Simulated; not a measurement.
# O6Rb2Na4B2, r2SCAN: a self-consistent calculation at fixed positions

Program: an electronic-structure code (development build), plane waves with its own PAW datasets. The cell is strained, with displaced atoms. It was generated, and needn't be a real material.

## Input

Lengths are in Å, energies in eV and positions fractional. Keys for the starting density, mixing and convergence are left out.

```yaml
crystal:
  lattice:
    - [5.922738, 0.031785, 0.158463]
    - [0.029437, 5.771091, 0.08839]
    - [0.143374, 0.086351, 5.565274]
  atoms:
    - { symbol: O, position: [0.258304, 0.969804, 0.662166] }
    - { symbol: O, position: [0.254819, 0.535391, 0.650777] }
    - { symbol: O, position: [0.749706, 0.042663, 0.344973] }
    - { symbol: O, position: [0.753544, 0.458485, 0.353781] }
    - { symbol: Rb, position: [0.756725, 0.750669, 0.890322] }
    - { symbol: Rb, position: [0.25678, 0.258552, 0.101688] }
    - { symbol: O, position: [0.248904, 0.746402, 0.032192] }
    - { symbol: O, position: [0.749709, 0.257803, 0.971035] }
    - { symbol: Na, position: [0.482351, 0.751343, 0.363776] }
    - { symbol: Na, position: [0.01664, 0.744068, 0.369424] }
    - { symbol: Na, position: [0.991361, 0.250567, 0.631862] }
    - { symbol: Na, position: [0.517628, 0.248311, 0.633412] }
    - { symbol: B, position: [0.248592, 0.748186, 0.785605] }
    - { symbol: B, position: [0.759708, 0.253922, 0.209649] }
kpoints:
  mp_grid: { grid: [3, 3, 3], shift: [0.0, 0.0, 0.0] }
magnetization:
  spin_polarized: false
scf:
  occupations: { method: tetrahedron }
  lower_state_search: "off"
hamiltonian:
  pseudopotentials: { kind: paw }
  xc: r2scan
basis:
  ecutwfc: 500
```

## Result

- Free energy: -16249.0153 eV per cell, -1160.6439 eV per atom (its zero depends on the PAW datasets)
- Valence electrons: 96
- k-points at the start of the run: 14
- Spin: not polarised

Electrons near each atom are the smooth valence density's integral over a sphere (radii in Å: O 0.95, Rb 1.40, Na 1.40, B 1.15). The spheres may overlap, only waves up to 11 Å⁻¹ are summed, and the values aren't ionic charges.

| Atom | Electrons |
|---|---|
| O 1 | 5.83 |
| O 2 | 5.82 |
| O 3 | 5.85 |
| O 4 | 5.83 |
| Rb 5 | 7.49 |
| Rb 6 | 7.50 |
| O 7 | 5.88 |
| O 8 | 5.91 |
| Na 9 | 8.47 |
| Na 10 | 8.47 |
| Na 11 | 8.48 |
| Na 12 | 8.53 |
| B 13 | 4.88 |
| B 14 | 5.18 |

Long-wave Fourier components of the smooth valence density, as its integral over the cell times exp(-iG·r), in electrons:

| h k l | d, Å | Re | Im |
|---|---|---|---|
| 1 0 0 | 5.917 | -0.13 | -0.38 |
| 0 1 0 | 5.769 | -0.98 | -0.66 |
| 0 0 1 | 5.558 | -11.4 | 0.34 |
| 1 0 1 | 4.161 | 9.77 | -0.32 |
| 1 1 0 | 4.150 | 9.90 | 0.45 |
| 1 -1 0 | 4.111 | -11.3 | -0.14 |
| 0 1 1 | 4.065 | 9.87 | 0.71 |
| 1 0 -1 | 3.949 | -9.71 | -0.10 |
| 0 1 -1 | 3.943 | -9.94 | -0.21 |
| 1 1 1 | 3.422 | -0.94 | -0.49 |
| 1 -1 1 | 3.329 | 2.73 | 0.82 |
| 1 -1 -1 | 3.282 | 1.17 | -1.37 |
| 1 1 -1 | 3.236 | -1.37 | 1.08 |
| 2 0 0 | 2.958 | -11.8 | 1.02 |

This state isn't known to be the ground state.
